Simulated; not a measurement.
# NiF6Pt, r2SCAN +U: a self-consistent calculation at fixed positions

Program: an electronic-structure code (development build), plane waves with its own PAW datasets. The cell is strained, with displaced atoms. It was generated, and needn't be a real material.

## Input

Lengths are in Å, energies in eV and positions fractional. Keys for the starting density, mixing and convergence are left out.

```yaml
crystal:
  lattice:
    - [4.842274, -0.17296, 0.03624]
    - [-2.570925, 4.132938, 0.053905]
    - [-2.437546, 1.512225, 4.532566]
  atoms:
    - { symbol: Ni, position: [0.501943, 0.491894, 0.489821] }
    - { symbol: F, position: [0.221489, 0.120225, 0.722226] }
    - { symbol: F, position: [0.870459, 0.357459, 0.747652] }
    - { symbol: F, position: [0.596492, 0.751402, 0.743252] }
    - { symbol: F, position: [0.809031, 0.903522, 0.239539] }
    - { symbol: F, position: [0.099202, 0.617818, 0.253482] }
    - { symbol: F, position: [0.397877, 0.233742, 0.284817] }
    - { symbol: Pt, position: [0.994963, 0.989915, 0.013245] }
kpoints:
  mp_grid: { grid: [5, 5, 4], shift: [0.5, 0.0, 0.5] }
magnetization:
  spin_polarized: true
scf:
  occupations: { method: fermi_dirac }
hamiltonian:
  pseudopotentials: { kind: paw }
  xc: r2scan
  hubbard:
    projectors: all-electron-ortho-atomic
    sites: [{ species: Ni, l: d, u: 7.64, j: 0.72 }]
basis:
  ecutwfc: 500
```

## Result

- Free energy: -23233.8374 eV per cell, -2904.2297 eV per atom (its zero depends on the PAW datasets)
- Energy extrapolated to zero smearing: -23233.8374 eV per cell
- Valence electrons: 78
- k-points at the start of the run: 50
- Spin: collinear
- Total spin moment of the cell: about 2.0 μB

Electrons near each atom are the smooth valence density's integral over a sphere (radii in Å: Ni 1.38, F 0.96, Pt 1.40). The spheres may overlap, only waves up to 11 Å⁻¹ are summed, and the values aren't ionic charges. The spin moments are the program's own, from other spheres that don't overlap.

| Atom | Electrons | Spin moment, μB |
|---|---|---|
| Ni 1 | 18.28 | 1.72 |
| F 2 | 6.85 | 0.02 |
| F 3 | 6.84 | 0.02 |
| F 4 | 6.76 | 0.02 |
| F 5 | 7.18 | 0.02 |
| F 6 | 6.85 | 0.02 |
| F 7 | 6.83 | 0.02 |
| Pt 8 | 18.91 | 0.02 |

Eigenvalues of the Hubbard occupation matrices (spin up; spin down):

- Ni 1 3d: 0.99 0.99 1.00 1.00 1.00; 0.07 0.09 1.00 1.00 1.00

Long-wave Fourier components of the smooth valence density, as its integral over the cell times exp(-iG·r), in electrons:

| h k l | d, Å | Re | Im |
|---|---|---|---|
| 0 0 1 | 4.524 | -4.17 | -1.94 |
| 1 -1 -1 | 4.092 | 1.53 | 4.17 |
| 1 0 0 | 3.887 | 0.51 | 0.88 |
| 0 1 0 | 3.832 | -0.28 | -1.33 |
| 1 -1 0 | 3.618 | 30.7 | -1.95 |
| 0 1 1 | 3.525 | 29.9 | 2.89 |
| 1 0 -1 | 3.411 | 29.8 | 4.24 |
| 1 -1 -2 | 2.666 | 17.1 | 0.00 |
| 1 0 1 | 2.634 | 19.9 | 0.14 |
| 0 1 -1 | 2.553 | 17.2 | 3.17 |
| 1 -2 -1 | 2.428 | 7.05 | -1.88 |
| 2 -1 -1 | 2.416 | 4.08 | 0.29 |
| 0 1 2 | 2.291 | -3.20 | -3.99 |
| 1 -1 1 | 2.289 | -7.74 | 0.47 |

This state isn't known to be the ground state.
